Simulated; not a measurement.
# Pa, r2SCAN: a self-consistent calculation at fixed positions

Program: an electronic-structure code (development build), plane waves with its own PAW datasets. The cell is a known structure type with other elements put in, then strained and with its atoms displaced. It was generated, and needn't be a real material.

## Input

Lengths are in Å, energies in eV and positions fractional. Keys for the starting density, mixing and convergence are left out.

```yaml
crystal:
  lattice:
    - [0.032083, 2.277133, 2.307453]
    - [2.282919, 0.043232, 2.296304]
    - [2.314637, 2.297703, 0.011513]
  atoms:
    - { symbol: Pa, position: [0.95001, 0.027224, 0.997998] }
kpoints:
  mp_grid: { grid: [7, 7, 7], shift: [0.0, 0.0, 0.0] }
magnetization:
  spin_polarized: false
scf:
  occupations: { method: cold, width: 0.1455 }
  lower_state_search: "off"
hamiltonian:
  pseudopotentials: { kind: paw }
  xc: r2scan
basis:
  ecutwfc: 500
```

## Result

- Free energy: -13657.4398 eV per cell, -13657.4398 eV per atom (its zero depends on the PAW datasets)
- Energy extrapolated to zero smearing: -13657.4379 eV per cell
- Valence electrons: 13
- k-points at the start of the run: 172
- Spin: not polarised

Electrons near each atom are the smooth valence density's integral over a sphere (radii in Å: Pa 1.40). The spheres may overlap, only waves up to 11 Å⁻¹ are summed, and the values aren't ionic charges.

| Atom | Electrons |
|---|---|
| Pa 1 | 10.07 |

Long-wave Fourier components of the smooth valence density, as its integral over the cell times exp(-iG·r), in electrons:

| h k l | d, Å | Re | Im |
|---|---|---|---|
| 1 1 1 | 2.668 | 3.59 | 0.56 |
| 0 0 1 | 2.650 | 3.58 | 0.04 |
| 1 0 0 | 2.618 | 3.31 | 1.08 |
| 0 1 0 | 2.601 | 3.38 | -0.58 |
| 1 1 0 | 2.296 | 2.42 | 0.35 |
| 0 1 1 | 2.282 | 2.38 | -0.38 |
| 1 0 1 | 2.265 | 2.24 | 0.76 |
| 1 1 2 | 1.631 | 0.59 | 0.10 |
| 2 1 1 | 1.621 | 0.51 | 0.26 |
| 1 0 -1 | 1.619 | 0.54 | 0.17 |
| 1 2 1 | 1.619 | 0.56 | -0.01 |
| 0 1 -1 | 1.605 | 0.52 | -0.10 |
| 1 -1 0 | 1.585 | 0.41 | 0.22 |
| 2 2 1 | 1.389 | -0.02 | -0.01 |

This state isn't known to be the ground state.
